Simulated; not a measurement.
# BrH3Ba2, r2SCAN: a self-consistent calculation at fixed positions

Program: an electronic-structure code (development build), plane waves with its own PAW datasets. The cell matches entry 7222777 of the Crystallography Open Database, at 0.975 times its volume per atom.

## Input

Lengths are in Å, energies in eV and positions fractional. Keys for the starting density, mixing and convergence are left out.

```yaml
crystal:
  lattice:
    - [2.205943, 3.820805, 0.0]
    - [-2.205943, 3.820805, 0.0]
    - [0.0, 0.0, 7.481524]
  atoms:
    - { symbol: Br, position: [0.0, 0.0, 0.5] }
    - { symbol: H, position: [0.3333, 0.3334, 0.1455] }
    - { symbol: H, position: [0.6667, 0.6666, 0.8545] }
    - { symbol: H, position: [0.0, 0.0, 0.0] }
    - { symbol: Ba, position: [0.3333, 0.3334, 0.80057] }
    - { symbol: Ba, position: [0.6667, 0.6666, 0.19943] }
kpoints:
  mp_grid: { grid: [5, 5, 3], shift: [0.0, 0.0, 0.5] }
magnetization:
  spin_polarized: false
scf:
  occupations: { method: fermi_dirac }
  lower_state_search: "off"
hamiltonian:
  pseudopotentials: { kind: paw }
  xc: r2scan
basis:
  ecutwfc: 500
```

## Result

- Free energy: -14776.5590 eV per cell, -2462.7598 eV per atom (its zero depends on the PAW datasets)
- Energy extrapolated to zero smearing: -14776.5590 eV per cell
- Valence electrons: 30
- k-points at the start of the run: 24
- Spin: not polarised

Electrons near each atom are the smooth valence density's integral over a sphere (radii in Å: Br 1.40, H 0.66, Ba 1.40). The spheres may overlap, only waves up to 11 Å⁻¹ are summed, and the values aren't ionic charges.

| Atom | Electrons |
|---|---|
| Br 1 | 6.15 |
| H 2 | 0.67 |
| H 3 | 0.67 |
| H 4 | 0.61 |
| Ba 5 | 7.36 |
| Ba 6 | 7.36 |

Long-wave Fourier components of the smooth valence density, as its integral over the cell times exp(-iG·r), in electrons:

| h k l | d, Å | Re | Im |
|---|---|---|---|
| 0 0 1 | 7.481 | 1.30 | 0.00 |
| 0 1 0 | 3.821 | -0.81 | 0.00 |
| 1 1 0 | 3.821 | -0.80 | 0.00 |
| 1 0 0 | 3.821 | -0.80 | 0.00 |
| 0 0 2 | 3.741 | -3.29 | 0.00 |
| 0 1 1 | 3.403 | 1.12 | 0.00 |
| 0 1 -1 | 3.403 | -10.2 | 0.00 |
| 1 1 1 | 3.403 | -10.2 | 0.00 |
| 1 1 -1 | 3.403 | 1.12 | 0.00 |
| 1 0 1 | 3.403 | 1.12 | 0.00 |
| 1 0 -1 | 3.403 | -10.2 | 0.00 |
| 0 1 2 | 2.673 | 6.87 | 0.00 |
| 0 1 -2 | 2.673 | 3.92 | 0.00 |
| 1 1 2 | 2.673 | 3.92 | 0.00 |

This state isn't known to be the ground state.
